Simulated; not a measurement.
# Zr2Cr4, PBE: a self-consistent calculation at fixed positions

Program: an electronic-structure code (development build), plane waves with its own PAW datasets. The cell is strained, with displaced atoms. It was generated, and needn't be a real material.

## Input

Lengths are in Å, energies in eV and positions fractional. Keys for the starting density, mixing and convergence are left out.

```yaml
crystal:
  lattice:
    - [-0.011769, 3.619694, 3.609877]
    - [3.629871, 0.001852, 3.596256]
    - [3.639448, 3.61565, -0.007725]
  atoms:
    - { symbol: Zr, position: [0.017217, 0.001618, 0.011349] }
    - { symbol: Zr, position: [0.250411, 0.224433, 0.269443] }
    - { symbol: Cr, position: [0.638017, 0.630611, 0.634555] }
    - { symbol: Cr, position: [0.113233, 0.636351, 0.62537] }
    - { symbol: Cr, position: [0.627737, 0.649914, 0.101582] }
    - { symbol: Cr, position: [0.603736, 0.137048, 0.640457] }
kpoints:
  mp_grid: { grid: [4, 4, 4], shift: [0.5, 0.0, 0.5] }
magnetization:
  spin_polarized: false
scf:
  occupations: { method: fermi_dirac }
  lower_state_search: "off"
hamiltonian:
  pseudopotentials: { kind: paw }
  xc: pbe
basis:
  ecutwfc: 420
```

## Result

- Free energy: -21878.5061 eV per cell, -3646.4177 eV per atom (its zero depends on the PAW datasets)
- Energy extrapolated to zero smearing: -21878.4198 eV per cell
- Valence electrons: 80
- k-points at the start of the run: 32
- Spin: not polarised

Electrons near each atom are the smooth valence density's integral over a sphere (radii in Å: Zr 1.40, Cr 1.40). The spheres may overlap, only waves up to 11 Å⁻¹ are summed, and the values aren't ionic charges.

| Atom | Electrons |
|---|---|
| Zr 1 | 10.12 |
| Zr 2 | 10.10 |
| Cr 3 | 13.64 |
| Cr 4 | 13.66 |
| Cr 5 | 13.66 |
| Cr 6 | 13.65 |

Long-wave Fourier components of the smooth valence density, as the integral over the cell of the density times exp(-iG·r), in electrons:

| h k l | d, Å | Re | Im |
|---|---|---|---|
| 1 0 0 | 4.193 | -7.46 | 7.13 |
| 0 0 1 | 4.187 | -6.39 | 9.74 |
| 1 1 1 | 4.175 | -7.45 | -10.3 |
| 0 1 0 | 4.172 | -4.88 | 9.19 |
| 0 1 1 | 3.640 | 0.12 | -0.95 |
| 1 0 1 | 3.617 | -3.30 | -0.39 |
| 1 1 0 | 3.607 | -3.66 | -1.77 |
| 1 0 -1 | 2.570 | 9.50 | 2.87 |
| 1 -1 0 | 2.567 | 9.71 | -3.42 |
| 1 1 2 | 2.565 | 9.65 | -1.85 |
| 2 1 1 | 2.556 | 9.59 | 0.70 |
| 1 2 1 | 2.555 | 9.44 | 0.60 |
| 0 1 -1 | 2.552 | 9.70 | 3.58 |
| 1 -1 -1 | 2.196 | 11.6 | 15.7 |

This state isn't known to be the ground state. Spin polarisation was switched off, and a magnetic state may lie much lower.
